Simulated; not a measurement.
# NdBaFe2O5, r2SCAN: a self-consistent calculation at fixed positions

Program: an electronic-structure code (development build), plane waves with its own PAW datasets. The cell is a slab in vacuum. It was generated, and needn't be a real material.

## Input

Lengths are in Å, energies in eV and positions fractional. Keys for the starting density, mixing and convergence are left out.

```yaml
crystal:
  lattice:
    - [3.950576, 0.0, 0.0]
    - [0.036414, -4.01177, 0.0]
    - [0.0, 0.0, 22.85630803]
  atoms:
    - { symbol: Nd, position: [0.997056, 0.020592, 0.55190166] }
    - { symbol: Ba, position: [0.994571, 0.927135, 0.37188858] }
    - { symbol: Fe, position: [0.513865, 0.485853, 0.47424575] }
    - { symbol: Fe, position: [0.561461, 0.529135, 0.62811142] }
    - { symbol: O, position: [0.50989, 0.517643, 0.38132276] }
    - { symbol: O, position: [0.000712, 0.522289, 0.48103014] }
    - { symbol: O, position: [0.061337, 0.477229, 0.61106384] }
    - { symbol: O, position: [0.517804, 0.032384, 0.47966939] }
    - { symbol: O, position: [0.550249, 0.03255, 0.61903092] }
kpoints:
  mp_grid: { grid: [5, 5, 1], shift: [0.5, 0.5, 0.0] }
magnetization:
  spin_polarized: false
scf:
  occupations: { method: fermi_dirac, width: 0.1415 }
  lower_state_search: standard
hamiltonian:
  pseudopotentials: { kind: paw }
  xc: r2scan
efield:
  axis: 3
  dipole_correction: true
basis:
  ecutwfc: 500
```

## Result

- Free energy: -25124.6306 eV per cell, -2791.6256 eV per atom (its zero depends on the PAW datasets)
- Energy extrapolated to zero smearing: -25124.0847 eV per cell
- Valence electrons: 86
- k-points at the start of the run: 13
- Spin: not polarised

Electrons near each atom are the smooth valence density's integral over a sphere (radii in Å: Nd 1.40, Ba 1.40, Fe 1.40, O 0.95). The spheres may overlap, only waves up to 11 Å⁻¹ are summed, and the values aren't ionic charges.

| Atom | Electrons |
|---|---|
| Nd 1 | 11.45 |
| Ba 2 | 7.35 |
| Fe 3 | 16.06 |
| Fe 4 | 15.61 |
| O 5 | 5.59 |
| O 6 | 5.66 |
| O 7 | 5.65 |
| O 8 | 5.68 |
| O 9 | 5.63 |

Long-wave Fourier components of the smooth valence density, as the integral over the cell of the density times exp(-iG·r), in electrons:

| h k l | d, Å | Re | Im |
|---|---|---|---|
| 0 0 1 | 22.856 | -71.8 | 8.67 |
| 0 0 2 | 11.428 | 37.7 | -12.3 |
| 0 0 3 | 7.619 | -3.37 | 8.14 |
| 0 0 4 | 5.714 | -13.8 | 2.23 |
| 0 0 5 | 4.571 | 9.06 | -13.9 |
| 0 1 0 | 4.012 | -17.6 | 0.81 |
| 0 1 1 | 3.951 | 15.9 | -3.60 |
| 0 1 -1 | 3.951 | 12.6 | 4.05 |
| 1 0 0 | 3.950 | -16.3 | 6.85 |
| 1 0 1 | 3.893 | 10.2 | -9.13 |
| 1 0 -1 | 3.893 | 15.7 | -1.26 |
| 0 0 6 | 3.809 | 8.72 | 21.4 |
| 0 1 2 | 3.785 | -8.43 | 0.11 |
| 0 1 -2 | 3.785 | -3.70 | -5.16 |

This state isn't known to be the ground state. Spin polarisation was switched off, and a magnetic state may lie much lower.
